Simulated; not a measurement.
# O8K4As4, r2SCAN: a self-consistent calculation at fixed positions

Program: an electronic-structure code (development build), plane waves with its own PAW datasets. The cell is disordered. It was generated, and needn't be a real material.

## Input

Lengths are in Å, energies in eV and positions fractional. Keys for the starting density, mixing and convergence are left out.

```yaml
crystal:
  lattice:
    - [7.325657, 0.317063, -0.229137]
    - [0.376645, 6.406846, -0.472494]
    - [-0.27142, 0.388956, 6.455726]
  atoms:
    - { symbol: O, position: [0.051276, 0.60513, 0.109811] }
    - { symbol: O, position: [0.312744, 0.020567, 0.882828] }
    - { symbol: O, position: [0.988308, 0.364017, 0.234055] }
    - { symbol: O, position: [0.19366, 0.354492, 0.050811] }
    - { symbol: K, position: [0.246555, 0.880495, 0.344866] }
    - { symbol: K, position: [0.172, 0.37224, 0.621913] }
    - { symbol: K, position: [0.701851, 0.381895, 0.85852] }
    - { symbol: K, position: [0.968086, 0.882973, 0.788572] }
    - { symbol: O, position: [0.888373, 0.822154, 0.210508] }
    - { symbol: O, position: [0.41502, 0.203435, 0.185055] }
    - { symbol: O, position: [0.521078, 0.232198, 0.499472] }
    - { symbol: O, position: [0.730804, 0.811573, 0.425883] }
    - { symbol: As, position: [0.350499, 0.667964, 0.937607] }
    - { symbol: As, position: [0.557256, 0.825197, 0.694734] }
    - { symbol: As, position: [0.538843, 0.49806, 0.284167] }
    - { symbol: As, position: [0.717832, 0.122203, 0.264628] }
kpoints:
  mp_grid: { grid: [3, 3, 3], shift: [0.0, 0.5, 0.0] }
magnetization:
  spin_polarized: false
scf:
  occupations: { method: gaussian, width: 0.0112 }
  lower_state_search: "off"
hamiltonian:
  pseudopotentials: { kind: paw }
  xc: r2scan
basis:
  ecutwfc: 500
```

## Result

- Free energy: -30153.7384 eV per cell, -1884.6086 eV per atom (its zero depends on the PAW datasets)
- Energy extrapolated to zero smearing: -30153.7384 eV per cell
- Valence electrons: 144
- k-points at the start of the run: 14
- Spin: not polarised

Electrons near each atom are the smooth valence density's integral over a sphere (radii in Å: O 0.95, K 1.40, As 1.40). The spheres may overlap, only waves up to 11 Å⁻¹ are summed, and the values aren't ionic charges.

| Atom | Electrons |
|---|---|
| O 1 | 5.31 |
| O 2 | 5.37 |
| O 3 | 5.31 |
| O 4 | 5.30 |
| K 5 | 7.88 |
| K 6 | 7.86 |
| K 7 | 7.87 |
| K 8 | 7.87 |
| O 9 | 5.39 |
| O 10 | 5.36 |
| O 11 | 5.46 |
| O 12 | 5.43 |
| As 13 | 13.86 |
| As 14 | 13.77 |
| As 15 | 13.76 |
| As 16 | 13.67 |

Long-wave Fourier components of the smooth valence density, as the integral over the cell of the density times exp(-iG·r), in electrons:

| h k l | d, Å | Re | Im |
|---|---|---|---|
| 1 0 0 | 7.279 | -24.1 | -0.18 |
| 0 0 1 | 6.457 | 8.14 | -17.0 |
| 0 1 0 | 6.400 | -3.09 | 7.28 |
| 1 1 0 | 5.072 | 5.92 | 9.53 |
| 1 0 -1 | 5.005 | -3.65 | -12.8 |
| 1 0 1 | 4.673 | 19.1 | -18.1 |
| 1 -1 0 | 4.579 | -1.89 | 10.5 |
| 0 1 -1 | 4.565 | 6.53 | -2.27 |
| 0 1 1 | 4.526 | -28.1 | 9.98 |
| 1 1 -1 | 4.100 | -7.71 | 8.41 |
| 1 1 1 | 3.886 | 28.0 | -10.7 |
| 1 -1 -1 | 3.802 | 1.60 | -0.91 |
| 1 -1 1 | 3.671 | -17.9 | 0.32 |
| 2 0 0 | 3.639 | 0.73 | -7.68 |

This state isn't known to be the ground state.
